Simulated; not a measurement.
# Li4K4Se4, r2SCAN: a self-consistent calculation at fixed positions

Program: an electronic-structure code (development build), plane waves with its own PAW datasets. The cell is a slab in vacuum. It was generated, and needn't be a real material.

## Input

Lengths are in Å, energies in eV and positions fractional. Keys for the starting density, mixing and convergence are left out.

```yaml
crystal:
  lattice:
    - [4.502235, 0.0, 0.0]
    - [-0.248779, -7.001566, 0.0]
    - [0.0, 0.0, 23.75880705]
  atoms:
    - { symbol: Li, position: [0.73224, 0.981526, 0.45343546] }
    - { symbol: Li, position: [0.714694, 0.00273, 0.64044184] }
    - { symbol: Li, position: [0.237698, 0.990931, 0.36565511] }
    - { symbol: Li, position: [0.226947, 0.997991, 0.55053634] }
    - { symbol: K, position: [0.216987, 0.641716, 0.45626103] }
    - { symbol: K, position: [0.187584, 0.626574, 0.64223793] }
    - { symbol: K, position: [0.724404, 0.352911, 0.35776207] }
    - { symbol: K, position: [0.747261, 0.30336, 0.54414433] }
    - { symbol: Se, position: [0.277169, 0.216868, 0.46457874] }
    - { symbol: Se, position: [0.201812, 0.197345, 0.64151913] }
    - { symbol: Se, position: [0.699013, 0.794005, 0.36885296] }
    - { symbol: Se, position: [0.777723, 0.801951, 0.5384656] }
kpoints:
  mp_grid: { grid: [4, 3, 1], shift: [0.5, 0.5, 0.0] }
magnetization:
  spin_polarized: false
scf:
  occupations: { method: cold, width: 0.0449 }
  lower_state_search: "off"
hamiltonian:
  pseudopotentials: { kind: paw }
  xc: r2scan
efield:
  axis: 3
  dipole_correction: true
basis:
  ecutwfc: 500
```

## Result

- Free energy: -28916.8056 eV per cell, -2409.7338 eV per atom (its zero depends on the PAW datasets)
- Energy extrapolated to zero smearing: -28916.8056 eV per cell
- Valence electrons: 112
- k-points at the start of the run: 6
- Spin: not polarised

Electrons near each atom are the smooth valence density's integral over a sphere (radii in Å: Li 1.40, K 1.40, Se 1.40). The spheres may overlap, only waves up to 11 Å⁻¹ are summed, and the values aren't ionic charges.

| Atom | Electrons |
|---|---|
| Li 1 | 2.90 |
| Li 2 | 2.55 |
| Li 3 | 2.55 |
| Li 4 | 2.85 |
| K 5 | 7.90 |
| K 6 | 7.84 |
| K 7 | 7.83 |
| K 8 | 7.91 |
| Se 9 | 15.13 |
| Se 10 | 15.06 |
| Se 11 | 15.08 |
| Se 12 | 15.12 |

Long-wave Fourier components of the smooth valence density, as the integral over the cell of the density times exp(-iG·r), in electrons:

| h k l | d, Å | Re | Im |
|---|---|---|---|
| 0 0 1 | 23.759 | -89.6 | 1.16 |
| 0 0 2 | 11.879 | 38.4 | -0.35 |
| 0 0 3 | 7.920 | 6.78 | -1.96 |
| 0 1 0 | 7.002 | 9.80 | -1.75 |
| 0 1 1 | 6.716 | 1.87 | 2.34 |
| 0 1 -1 | 6.716 | -18.6 | -0.52 |
| 0 1 2 | 6.032 | -6.57 | -1.64 |
| 0 1 -2 | 6.032 | 16.2 | 2.56 |
| 0 0 4 | 5.940 | -20.1 | 3.22 |
| 0 1 3 | 5.245 | 0.33 | 1.77 |
| 0 1 -3 | 5.245 | -2.39 | -2.31 |
| 0 0 5 | 4.752 | 2.84 | -1.48 |
| 0 1 4 | 4.529 | 12.6 | -4.12 |
| 0 1 -4 | 4.529 | -15.0 | -0.12 |

This state isn't known to be the ground state.
